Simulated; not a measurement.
# K2RhCl6, r2SCAN: a self-consistent calculation at fixed positions

Program: an electronic-structure code (development build), plane waves with its own PAW datasets. The cell is disordered. It was generated, and needn't be a real material.

## Input

Lengths are in Å, energies in eV and positions fractional. Keys for the starting density, mixing and convergence are left out.

```yaml
crystal:
  lattice:
    - [6.729332, -0.206172, 0.536711]
    - [-0.515344, 5.383353, 0.07702]
    - [-0.382071, -0.061694, 6.660799]
  atoms:
    - { symbol: K, position: [0.619045, 0.516128, 0.664769] }
    - { symbol: K, position: [0.149422, 0.011214, 0.73359] }
    - { symbol: Rh, position: [0.29575, 0.150629, 0.230479] }
    - { symbol: Cl, position: [0.115029, 0.50286, 0.002664] }
    - { symbol: Cl, position: [0.656164, 0.008627, 0.377312] }
    - { symbol: Cl, position: [0.578446, 0.574931, 0.147362] }
    - { symbol: Cl, position: [0.945409, 0.361332, 0.33993] }
    - { symbol: Cl, position: [0.2741, 0.649316, 0.365044] }
    - { symbol: Cl, position: [0.770534, 0.18434, 0.025867] }
kpoints:
  mp_grid: { grid: [3, 4, 3], shift: [0.0, 0.0, 0.0] }
magnetization:
  spin_polarized: false
scf:
  occupations: { method: gaussian, width: 0.2431 }
  lower_state_search: "off"
hamiltonian:
  pseudopotentials: { kind: paw }
  xc: r2scan
basis:
  ecutwfc: 500
```

## Result

- Free energy: -16002.8342 eV per cell, -1778.0927 eV per atom (its zero depends on the PAW datasets)
- Energy extrapolated to zero smearing: -16002.6482 eV per cell
- Valence electrons: 77
- k-points at the start of the run: 19
- Spin: not polarised

Electrons near each atom are the smooth valence density's integral over a sphere (radii in Å: K 1.40, Rh 1.40, Cl 1.28). The spheres may overlap, only waves up to 11 Å⁻¹ are summed, and the values aren't ionic charges.

| Atom | Electrons |
|---|---|
| K 1 | 7.80 |
| K 2 | 7.79 |
| Rh 3 | 15.65 |
| Cl 4 | 6.18 |
| Cl 5 | 6.13 |
| Cl 6 | 6.11 |
| Cl 7 | 6.12 |
| Cl 8 | 6.13 |
| Cl 9 | 6.15 |

Long-wave Fourier components of the smooth valence density, as its integral over the cell times exp(-iG·r), in electrons:

| h k l | d, Å | Re | Im |
|---|---|---|---|
| 1 0 0 | 6.700 | -3.98 | -9.52 |
| 0 0 1 | 6.670 | 1.44 | -20.9 |
| 0 1 0 | 5.366 | -1.38 | -14.1 |
| 1 0 1 | 4.785 | -4.74 | 4.86 |
| 1 0 -1 | 4.671 | 11.7 | -6.50 |
| 1 -1 0 | 4.468 | 3.39 | -3.39 |
| 0 1 1 | 4.209 | -12.0 | -7.16 |
| 0 1 -1 | 4.154 | 7.82 | -2.80 |
| 1 1 0 | 3.955 | -0.83 | -11.5 |
| 1 -1 1 | 3.721 | 4.39 | 5.10 |
| 1 -1 -1 | 3.704 | -4.94 | -4.25 |
| 1 1 1 | 3.438 | 1.30 | 17.2 |
| 1 1 -1 | 3.366 | -4.00 | -12.2 |
| 2 0 0 | 3.350 | -14.5 | -10.9 |

This state isn't known to be the ground state.
